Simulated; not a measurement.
# Ga6Ti4, PBE: a self-consistent calculation at fixed positions

Program: an electronic-structure code (development build), plane waves with its own PAW datasets. The cell is strained, with displaced atoms. It was generated, and needn't be a real material.

## Input

Lengths are in Å, energies in eV and positions fractional. Keys for the starting density, mixing and convergence are left out.

```yaml
crystal:
  lattice:
    - [6.296491, 0.118793, 0.06998]
    - [0.118793, 6.364648, 0.056752]
    - [0.044656, 0.036215, 4.146015]
  atoms:
    - { symbol: Ga, position: [0.010077, 0.998318, 0.001122] }
    - { symbol: Ga, position: [0.505799, 0.500887, 0.506975] }
    - { symbol: Ga, position: [0.187457, 0.399934, 0.01395] }
    - { symbol: Ga, position: [0.596916, 0.187366, 0.976105] }
    - { symbol: Ga, position: [0.81133, 0.61906, 0.03485] }
    - { symbol: Ga, position: [0.388976, 0.813878, 0.982003] }
    - { symbol: Ti, position: [0.309572, 0.145395, 0.494234] }
    - { symbol: Ti, position: [0.860167, 0.322828, 0.517607] }
    - { symbol: Ti, position: [0.687251, 0.87167, 0.499206] }
    - { symbol: Ti, position: [0.125041, 0.688128, 0.486041] }
kpoints:
  mp_grid: { grid: [3, 3, 4], shift: [0.5, 0.0, 0.0] }
magnetization:
  spin_polarized: false
scf:
  occupations: { method: fermi_dirac, width: 0.0155 }
  lower_state_search: "off"
hamiltonian:
  pseudopotentials: { kind: paw }
  xc: pbe
basis:
  ecutwfc: 420
```

## Result

- Free energy: -32700.7151 eV per cell, -3270.0715 eV per atom (its zero depends on the PAW datasets)
- Energy extrapolated to zero smearing: -32700.7117 eV per cell
- Valence electrons: 126
- k-points at the start of the run: 19
- Spin: not polarised

Electrons near each atom are the smooth valence density's integral over a sphere (radii in Å: Ga 1.40, Ti 1.40). The spheres may overlap, only waves up to 11 Å⁻¹ are summed, and the values aren't ionic charges.

| Atom | Electrons |
|---|---|
| Ga 1 | 12.07 |
| Ga 2 | 12.28 |
| Ga 3 | 12.16 |
| Ga 4 | 12.15 |
| Ga 5 | 12.20 |
| Ga 6 | 12.15 |
| Ti 7 | 10.88 |
| Ti 8 | 10.89 |
| Ti 9 | 10.88 |
| Ti 10 | 10.85 |

Long-wave Fourier components of the smooth valence density, as its integral over the cell times exp(-iG·r), in electrons:

| h k l | d, Å | Re | Im |
|---|---|---|---|
| 0 1 0 | 6.361 | -4.00 | 0.80 |
| 1 0 0 | 6.292 | -3.51 | -0.53 |
| 1 1 0 | 4.559 | -2.32 | 1.14 |
| 1 -1 0 | 4.392 | 0.01 | -2.53 |
| 0 0 1 | 4.145 | 5.59 | -0.23 |
| 0 1 1 | 3.500 | 10.9 | 3.58 |
| 1 0 1 | 3.496 | 6.31 | -5.80 |
| 0 1 -1 | 3.446 | 5.74 | -1.27 |
| 1 0 -1 | 3.428 | 7.14 | 1.20 |
| 0 2 0 | 3.180 | -3.13 | 0.72 |
| 2 0 0 | 3.146 | -2.14 | -1.89 |
| 1 1 1 | 3.110 | -2.58 | 4.18 |
| 1 1 -1 | 3.025 | -3.71 | -3.48 |
| 1 -1 1 | 3.019 | -4.73 | -2.90 |

This state isn't known to be the ground state.
